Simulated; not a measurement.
# Sc2Co2O8, a composed functional: a self-consistent calculation at fixed positions

Program: an electronic-structure code (development build), plane waves with its own PAW datasets. The cell is a known structure type with other elements put in, at an estimated volume. It was generated, and needn't be a real material.

## Input

Lengths are in Å, energies in eV and positions fractional. Keys for the starting density, mixing and convergence are left out.

```yaml
crystal:
  lattice:
    - [-3.37601714, 3.37601714, 3.04737789]
    - [3.37601714, -3.37601714, 3.04737789]
    - [3.37601714, 3.37601714, -3.04737789]
  atoms:
    - { symbol: Sc, position: [0.0, 0.0, 0.0] }
    - { symbol: Sc, position: [0.75, 0.25, 0.5] }
    - { symbol: Co, position: [0.5, 0.5, 0.0] }
    - { symbol: Co, position: [0.25, 0.75, 0.5] }
    - { symbol: O, position: [0.517, 0.32, 0.197] }
    - { symbol: O, position: [0.07, 0.373, 0.303] }
    - { symbol: O, position: [0.123, 0.32, 0.803] }
    - { symbol: O, position: [0.07, 0.767, 0.697] }
    - { symbol: O, position: [0.233, 0.93, 0.303] }
    - { symbol: O, position: [0.68, 0.483, 0.803] }
    - { symbol: O, position: [0.627, 0.93, 0.697] }
    - { symbol: O, position: [0.68, 0.877, 0.197] }
kpoints:
  mp_grid: { grid: [4, 4, 4], shift: [0.0, 0.0, 0.0] }
magnetization:
  spin_polarized: false
scf:
  occupations: { method: fermi_dirac }
  lower_state_search: "off"
hamiltonian:
  pseudopotentials: { kind: paw }
  xc:
    exchange: { pbe: { weight: 1.0, kappa: 0.774, mu: 0.1017 } }
    correlation: pbesol
basis:
  ecutwfc: 420
```

## Result

- Free energy: -18847.3634 eV per cell, -1570.6136 eV per atom (its zero depends on the PAW datasets)
- Energy extrapolated to zero smearing: -18847.2113 eV per cell
- Valence electrons: 104
- k-points at the start of the run: 13
- Spin: not polarised

Electrons near each atom are the smooth valence density's integral over a sphere (radii in Å: Sc 1.40, Co 1.39, O 0.95). The spheres may overlap, only waves up to 11 Å⁻¹ are summed, and the values aren't ionic charges.

| Atom | Electrons |
|---|---|
| Sc 1 | 9.90 |
| Sc 2 | 9.90 |
| Co 3 | 18.72 |
| Co 4 | 18.72 |
| O 5 | 5.62 |
| O 6 | 5.62 |
| O 7 | 5.62 |
| O 8 | 5.62 |
| O 9 | 5.62 |
| O 10 | 5.62 |
| O 11 | 5.62 |
| O 12 | 5.62 |

Long-wave Fourier components of the smooth valence density, as its integral over the cell times exp(-iG·r), in electrons:

| h k l | d, Å | Re | Im |
|---|---|---|---|
| 0 1 0 | 4.524 | -5.78 | 5.78 |
| 0 1 -1 | 4.524 | -5.78 | -5.78 |
| 1 0 0 | 4.524 | -5.78 | -5.78 |
| 1 0 -1 | 4.524 | -5.78 | 5.78 |
| 1 -1 1 | 3.376 | 43.6 | 0.00 |
| 1 -1 -1 | 3.376 | 43.6 | 0.00 |
| 0 1 1 | 2.706 | -12.6 | -12.6 |
| 0 1 -2 | 2.706 | -12.6 | 12.6 |
| 1 0 1 | 2.706 | -12.6 | 12.6 |
| 1 0 -2 | 2.706 | -12.6 | -12.6 |
| 1 -2 0 | 2.706 | -12.6 | 12.6 |
| 1 -2 1 | 2.706 | -12.6 | -12.6 |
| 2 -1 0 | 2.706 | -12.6 | 12.6 |
| 2 -1 -1 | 2.706 | -12.6 | -12.6 |

This state isn't known to be the ground state.
